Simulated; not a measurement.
# Lu4Si4Au4, a composed functional: a self-consistent calculation at fixed positions

Program: an electronic-structure code (development build), plane waves with its own PAW datasets. The cell is a slab in vacuum. It was generated, and needn't be a real material.

## Input

Lengths are in Å, energies in eV and positions fractional. Keys for the starting density, mixing and convergence are left out.

```yaml
crystal:
  lattice:
    - [4.389613, 0.0, 0.0]
    - [2.283123, 3.722197, 0.0]
    - [0.0, 0.0, 30.40487958]
  atoms:
    - { symbol: Lu, position: [0.998277, 0.960871, 0.40459533] }
    - { symbol: Lu, position: [0.954316, 0.990683, 0.64816831] }
    - { symbol: Lu, position: [0.01815, 0.994479, 0.27956039] }
    - { symbol: Lu, position: [0.969693, 0.992304, 0.52248894] }
    - { symbol: Si, position: [0.311561, 0.328035, 0.47694274] }
    - { symbol: Si, position: [0.246192, 0.342327, 0.72043961] }
    - { symbol: Si, position: [0.322722, 0.316412, 0.33044096] }
    - { symbol: Si, position: [0.275725, 0.323625, 0.57561027] }
    - { symbol: Au, position: [0.634134, 0.664415, 0.45643591] }
    - { symbol: Au, position: [0.605823, 0.644384, 0.7032008] }
    - { symbol: Au, position: [0.646554, 0.676426, 0.34589056] }
    - { symbol: Au, position: [0.60457, 0.655869, 0.5929252] }
kpoints:
  mp_grid: { grid: [5, 5, 1], shift: [0.0, 0.0, 0.0] }
magnetization:
  spin_polarized: false
scf:
  occupations: { method: fermi_dirac }
  lower_state_search: "off"
hamiltonian:
  pseudopotentials: { kind: paw }
  xc: { exchange: { b88: 0.62, pbe: 0.38 }, correlation: lda }
efield:
  axis: 3
  dipole_correction: true
  amplitude: -0.094
basis:
  ecutwfc: 420
```

## Result

- Free energy: -115030.6372 eV per cell, -9585.8864 eV per atom (its zero depends on the PAW datasets)
- Energy extrapolated to zero smearing: -115030.5396 eV per cell
- Valence electrons: 192
- k-points at the start of the run: 13
- Spin: not polarised

Electrons near each atom are the smooth valence density's integral over a sphere (radii in Å: Lu 1.40, Si 1.40, Au 1.40). The spheres may overlap, only waves up to 11 Å⁻¹ are summed, and the values aren't ionic charges.

| Atom | Electrons |
|---|---|
| Lu 1 | 22.81 |
| Lu 2 | 22.78 |
| Lu 3 | 22.74 |
| Lu 4 | 22.91 |
| Si 5 | 3.47 |
| Si 6 | 3.14 |
| Si 7 | 3.49 |
| Si 8 | 3.42 |
| Au 9 | 18.08 |
| Au 10 | 17.99 |
| Au 11 | 18.07 |
| Au 12 | 18.06 |

Long-wave Fourier components of the smooth valence density, as the integral over the cell of the density times exp(-iG·r), in electrons:

| h k l | d, Å | Re | Im |
|---|---|---|---|
| 0 0 1 | 30.405 | -125 | -5.51 |
| 0 0 2 | 15.202 | 3.93 | 0.93 |
| 0 0 3 | 10.135 | 43.0 | 2.92 |
| 0 0 4 | 7.601 | -7.53 | 5.56 |
| 0 0 5 | 6.081 | -21.6 | -14.3 |
| 0 0 6 | 5.067 | 3.95 | 5.42 |
| 0 0 7 | 4.344 | 14.9 | 13.5 |
| 1 1 0 | 3.820 | 58.1 | -34.4 |
| 0 0 8 | 3.801 | 0.16 | -18.9 |
| 1 1 1 | 3.791 | -34.1 | 12.8 |
| 1 1 -1 | 3.791 | -39.3 | 27.4 |
| 1 0 0 | 3.742 | 34.2 | 38.5 |
| 0 1 0 | 3.722 | 43.1 | 47.6 |
| 1 0 1 | 3.714 | -28.8 | -46.1 |

This state isn't known to be the ground state.
